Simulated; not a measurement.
# MnK2Cl6, PBE +U: a self-consistent calculation at fixed positions

Program: an electronic-structure code (development build), plane waves with its own PAW datasets. The cell is a known structure type with other elements put in, at an estimated volume. It was generated, and needn't be a real material.

## Input

Lengths are in Å, energies in eV and positions fractional. Keys for the starting density, mixing and convergence are left out.

```yaml
crystal:
  lattice:
    - [0.0, 4.89708492, 4.89708492]
    - [4.89708492, 0.0, 4.89708492]
    - [4.89708492, 4.89708492, 0.0]
  atoms:
    - { symbol: Mn, position: [0.0, 0.0, 0.0], spin: 3.0 }
    - { symbol: K, position: [0.25, 0.25, 0.25] }
    - { symbol: K, position: [0.75, 0.75, 0.75] }
    - { symbol: Cl, position: [0.773419302, 0.226580698, 0.226580698] }
    - { symbol: Cl, position: [0.226580698, 0.773419302, 0.773419302] }
    - { symbol: Cl, position: [0.226580698, 0.773419302, 0.226580698] }
    - { symbol: Cl, position: [0.773419302, 0.226580698, 0.773419302] }
    - { symbol: Cl, position: [0.226580698, 0.226580698, 0.773419302] }
    - { symbol: Cl, position: [0.773419302, 0.773419302, 0.226580698] }
kpoints:
  mp_grid: { grid: [3, 3, 3], shift: [0.0, 0.0, 0.0] }
magnetization:
  spin_polarized: true
scf:
  occupations: { method: gaussian, width: 0.0102 }
hamiltonian:
  pseudopotentials: { kind: paw }
  xc: pbe
  hubbard:
    projectors: all-electron-ortho-atomic
    sites: [{ species: Mn, l: d, u_eff: 4.46 }]
basis:
  ecutwfc: 420
```

## Result

- Free energy: -13461.1860 eV per cell, -1495.6873 eV per atom (its zero depends on the PAW datasets)
- Energy extrapolated to zero smearing: -13461.1860 eV per cell
- Valence electrons: 75
- k-points at the start of the run: 4
- Spin: collinear
- Total spin moment of the cell: about 3.0 μB

Electrons near each atom are the smooth valence density's integral over a sphere (radii in Å: Mn 1.40, K 1.40, Cl 1.28). The spheres may overlap, only waves up to 11 Å⁻¹ are summed, and the values aren't ionic charges. The spin moments are the program's own, from other spheres that don't overlap.

| Atom | Electrons | Spin moment, μB |
|---|---|---|
| Mn 1 | 15.02 | 3.10 |
| K 2 | 7.79 | 0.00 |
| K 3 | 7.79 | 0.00 |
| Cl 4 | 6.25 | -0.06 |
| Cl 5 | 6.25 | -0.06 |
| Cl 6 | 6.25 | -0.06 |
| Cl 7 | 6.25 | -0.06 |
| Cl 8 | 6.25 | -0.06 |
| Cl 9 | 6.25 | -0.06 |

Eigenvalues of the Hubbard occupation matrices (spin up; spin down):

- Mn 1 3d: 0.66 0.66 1.00 1.00 1.00; 0.09 0.09 0.09 0.34 0.34

Long-wave Fourier components of the smooth valence density, as its integral over the cell times exp(-iG·r), in electrons:

| h k l | d, Å | Re | Im |
|---|---|---|---|
| 0 0 1 | 5.655 | 18.2 | 0.00 |
| 0 1 0 | 5.655 | 18.2 | 0.00 |
| 1 0 0 | 5.655 | 18.2 | 0.00 |
| 1 1 1 | 5.655 | 18.2 | 0.00 |
| 0 1 1 | 4.897 | 10.2 | 0.00 |
| 1 0 1 | 4.897 | 10.2 | 0.00 |
| 1 1 0 | 4.897 | 10.2 | 0.00 |
| 0 1 -1 | 3.463 | 14.5 | 0.00 |
| 1 0 -1 | 3.463 | 14.5 | 0.00 |
| 1 1 2 | 3.463 | 14.5 | 0.00 |
| 1 -1 0 | 3.463 | 14.5 | 0.00 |
| 1 2 1 | 3.463 | 14.5 | 0.00 |
| 2 1 1 | 3.463 | 14.5 | 0.00 |
| 0 1 2 | 2.953 | 9.15 | 0.00 |

This state isn't known to be the ground state.
